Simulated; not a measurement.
# Cs2S4Ag6, r2SCAN: a self-consistent calculation at fixed positions

Program: an electronic-structure code (development build), plane waves with its own PAW datasets. The cell is a slab in vacuum. It was generated, and needn't be a real material.

## Input

Lengths are in Å, energies in eV and positions fractional. Keys for the starting density, mixing and convergence are left out.

```yaml
crystal:
  lattice:
    - [8.484577, 0.0, 0.0]
    - [3.430644, 8.379654, 0.0]
    - [0.0, 0.0, 12.856739]
  atoms:
    - { symbol: Cs, position: [0.132515, 0.00809, 0.281533] }
    - { symbol: Cs, position: [0.644073, 0.07964, 0.199963] }
    - { symbol: S, position: [0.240936, 0.361537, 0.29173] }
    - { symbol: S, position: [0.538269, 0.716491, 0.176848] }
    - { symbol: Ag, position: [0.13833, 0.382928, 0.106739] }
    - { symbol: Ag, position: [0.781924, 0.647728, 0.047785] }
    - { symbol: Ag, position: [0.319894, 0.590175, 0.143371] }
    - { symbol: Ag, position: [0.620694, 0.427312, 0.018811] }
    - { symbol: Ag, position: [0.999156, 0.649145, 0.257176] }
    - { symbol: Ag, position: [0.779376, 0.426287, 0.214832] }
    - { symbol: S, position: [0.993102, 0.779534, 0.084188] }
    - { symbol: S, position: [0.92515, 0.233641, 0.084054] }
kpoints:
  mp_grid: { grid: [3, 2, 1], shift: [0.5, 0.0, 0.0] }
magnetization:
  spin_polarized: false
scf:
  occupations: { method: cold, width: 0.0175 }
  lower_state_search: "off"
hamiltonian:
  pseudopotentials: { kind: paw }
  xc: r2scan
basis:
  ecutwfc: 500
```

## Result

- Free energy: -60618.8906 eV per cell, -5051.5742 eV per atom (its zero depends on the PAW datasets)
- Energy extrapolated to zero smearing: -60618.8906 eV per cell
- Valence electrons: 156
- k-points at the start of the run: 4
- Spin: not polarised

Electrons near each atom are the smooth valence density's integral over a sphere (radii in Å: Cs 1.40, S 1.32, Ag 1.40). The spheres may overlap, only waves up to 11 Å⁻¹ are summed, and the values aren't ionic charges.

| Atom | Electrons |
|---|---|
| Cs 1 | 6.68 |
| Cs 2 | 6.68 |
| S 3 | 5.16 |
| S 4 | 5.19 |
| Ag 5 | 17.96 |
| Ag 6 | 17.99 |
| Ag 7 | 17.94 |
| Ag 8 | 17.89 |
| Ag 9 | 17.97 |
| Ag 10 | 18.02 |
| S 11 | 5.20 |
| S 12 | 5.24 |

Long-wave Fourier components of the smooth valence density, as its integral over the cell times exp(-iG·r), in electrons:

| h k l | d, Å | Re | Im |
|---|---|---|---|
| 0 0 1 | 12.857 | 77.5 | -103 |
| 0 1 0 | 8.380 | -70.8 | 7.60 |
| 1 0 0 | 7.852 | 21.4 | 16.2 |
| 1 1 0 | 7.265 | -4.80 | -3.53 |
| 0 1 1 | 7.020 | -38.4 | 43.5 |
| 0 1 -1 | 7.020 | -52.1 | -38.6 |
| 1 0 1 | 6.701 | -0.79 | -3.65 |
| 1 0 -1 | 6.701 | -0.88 | 40.8 |
| 0 0 2 | 6.428 | -16.2 | -65.0 |
| 1 1 1 | 6.325 | 5.17 | -1.48 |
| 1 1 -1 | 6.325 | -1.86 | -14.9 |
| 0 1 2 | 5.100 | -1.64 | 32.4 |
| 0 1 -2 | 5.100 | -7.90 | -40.9 |
| 1 0 2 | 4.974 | -15.7 | 12.0 |

This state isn't known to be the ground state.
